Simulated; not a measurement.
# Nb2Cr4, PBE: a self-consistent calculation at fixed positions

Program: an electronic-structure code (development build), plane waves with its own PAW datasets. The cell matches entry 1524739 of the Crystallography Open Database, at 0.998 times its volume per atom.

## Input

Lengths are in Å, energies in eV and positions fractional. Keys for the starting density, mixing and convergence are left out.

```yaml
crystal:
  lattice:
    - [0.0, 3.484561, 3.484561]
    - [3.484561, 0.0, 3.484561]
    - [3.484561, 3.484561, 0.0]
  atoms:
    - { symbol: Nb, position: [0.0, 0.0, 0.0] }
    - { symbol: Nb, position: [0.25, 0.25, 0.25] }
    - { symbol: Cr, position: [0.625, 0.625, 0.625] }
    - { symbol: Cr, position: [0.125, 0.625, 0.625] }
    - { symbol: Cr, position: [0.625, 0.625, 0.125] }
    - { symbol: Cr, position: [0.625, 0.125, 0.625] }
kpoints:
  mp_grid: { grid: [5, 5, 5], shift: [0.0, 0.0, 0.0] }
magnetization:
  spin_polarized: false
scf:
  occupations: { method: fermi_dirac }
  lower_state_search: "off"
hamiltonian:
  pseudopotentials: { kind: paw }
  xc: pbe
basis:
  ecutwfc: 420
```

## Result

- Free energy: -22615.8829 eV per cell, -3769.3138 eV per atom (its zero depends on the PAW datasets)
- Energy extrapolated to zero smearing: -22615.7794 eV per cell
- Valence electrons: 82
- k-points at the start of the run: 10
- Spin: not polarised

Electrons near each atom are the smooth valence density's integral over a sphere (radii in Å: Nb 1.40, Cr 1.40). The spheres may overlap, only waves up to 11 Å⁻¹ are summed, and the values aren't ionic charges.

| Atom | Electrons |
|---|---|
| Nb 1 | 11.34 |
| Nb 2 | 11.34 |
| Cr 3 | 13.91 |
| Cr 4 | 13.91 |
| Cr 5 | 13.91 |
| Cr 6 | 13.91 |

Long-wave Fourier components of the smooth valence density, as its integral over the cell times exp(-iG·r), in electrons:

| h k l | d, Å | Re | Im |
|---|---|---|---|
| 0 0 1 | 4.024 | -6.79 | 6.79 |
| 0 1 0 | 4.024 | -6.79 | 6.79 |
| 1 0 0 | 4.024 | -6.79 | 6.79 |
| 1 1 1 | 4.024 | -6.79 | -6.79 |
| 0 1 -1 | 2.464 | 10.5 | 0.00 |
| 1 0 -1 | 2.464 | 10.5 | 0.00 |
| 1 1 2 | 2.464 | 10.5 | 0.00 |
| 1 2 1 | 2.464 | 10.5 | 0.00 |
| 1 -1 0 | 2.464 | 10.5 | 0.00 |
| 2 1 1 | 2.464 | 10.5 | 0.00 |
| 0 1 2 | 2.101 | 13.8 | 13.8 |
| 0 2 1 | 2.101 | 13.8 | 13.8 |
| 1 0 2 | 2.101 | 13.8 | 13.8 |
| 1 1 -1 | 2.101 | 13.8 | -13.8 |

This state isn't known to be the ground state.
